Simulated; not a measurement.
# I2SeH2Pd, r2SCAN: a self-consistent calculation at fixed positions

Program: an electronic-structure code (development build), plane waves with its own PAW datasets. The cell is a crystal's, with a point defect. It was generated, and needn't be a real material.

## Input

Lengths are in Å, energies in eV and positions fractional. Keys for the starting density, mixing and convergence are left out.

```yaml
crystal:
  lattice:
    - [-4.199714, 0.159224, 2.657042]
    - [4.182185, -0.165376, 2.629945]
    - [-0.296464, 7.146479, 2.635065]
  atoms:
    - { symbol: I, position: [0.091935, 0.119314, 0.263779] }
    - { symbol: I, position: [0.381184, 0.387586, 0.731206] }
    - { symbol: Se, position: [0.966414, 0.998734, 0.010728] }
    - { symbol: H, position: [0.75799, 0.987042, 0.993457] }
    - { symbol: H, position: [0.987892, 0.795676, 0.977972] }
    - { symbol: Pd, position: [0.989036, 0.522576, 0.525757] }
kpoints:
  mp_grid: { grid: [4, 4, 3], shift: [0.5, 0.5, 0.0] }
magnetization:
  spin_polarized: false
scf:
  occupations: { method: gaussian, width: 0.0134 }
  lower_state_search: "off"
hamiltonian:
  pseudopotentials: { kind: paw }
  xc: r2scan
basis:
  ecutwfc: 500
```

## Result

- Free energy: -27538.2713 eV per cell, -4589.7119 eV per atom (its zero depends on the PAW datasets)
- Energy extrapolated to zero smearing: -27538.2713 eV per cell
- Valence electrons: 70
- k-points at the start of the run: 24
- Spin: not polarised

Electrons near each atom are the smooth valence density's integral over a sphere (radii in Å: I 1.40, Se 1.40, H 0.66, Pd 1.40). The spheres may overlap, only waves up to 11 Å⁻¹ are summed, and the values aren't ionic charges.

| Atom | Electrons |
|---|---|
| I 1 | 15.23 |
| I 2 | 15.21 |
| Se 3 | 16.57 |
| H 4 | 1.41 |
| H 5 | 1.25 |
| Pd 6 | 17.07 |

Long-wave Fourier components of the smooth valence density, as its integral over the cell times exp(-iG·r), in electrons:

| h k l | d, Å | Re | Im |
|---|---|---|---|
| 0 0 1 | 7.133 | -3.26 | 1.90 |
| 1 0 1 | 4.326 | 1.01 | -14.5 |
| 0 1 0 | 4.307 | -0.91 | -14.2 |
| 1 0 0 | 4.228 | 28.9 | -11.1 |
| 0 1 1 | 4.200 | 27.2 | -21.4 |
| 1 -1 0 | 4.181 | 24.2 | 2.32 |
| 1 -1 1 | 3.738 | 25.3 | 2.36 |
| 0 0 2 | 3.567 | 3.04 | -6.32 |
| 1 -1 -1 | 3.489 | 20.2 | 7.59 |
| 1 0 2 | 3.329 | 22.3 | 15.2 |
| 0 1 -1 | 3.326 | 25.6 | 19.4 |
| 1 0 -1 | 3.199 | -1.77 | 18.7 |
| 0 1 2 | 3.182 | 0.66 | 21.8 |
| 1 -1 2 | 2.826 | -18.9 | -0.53 |

This state isn't known to be the ground state.
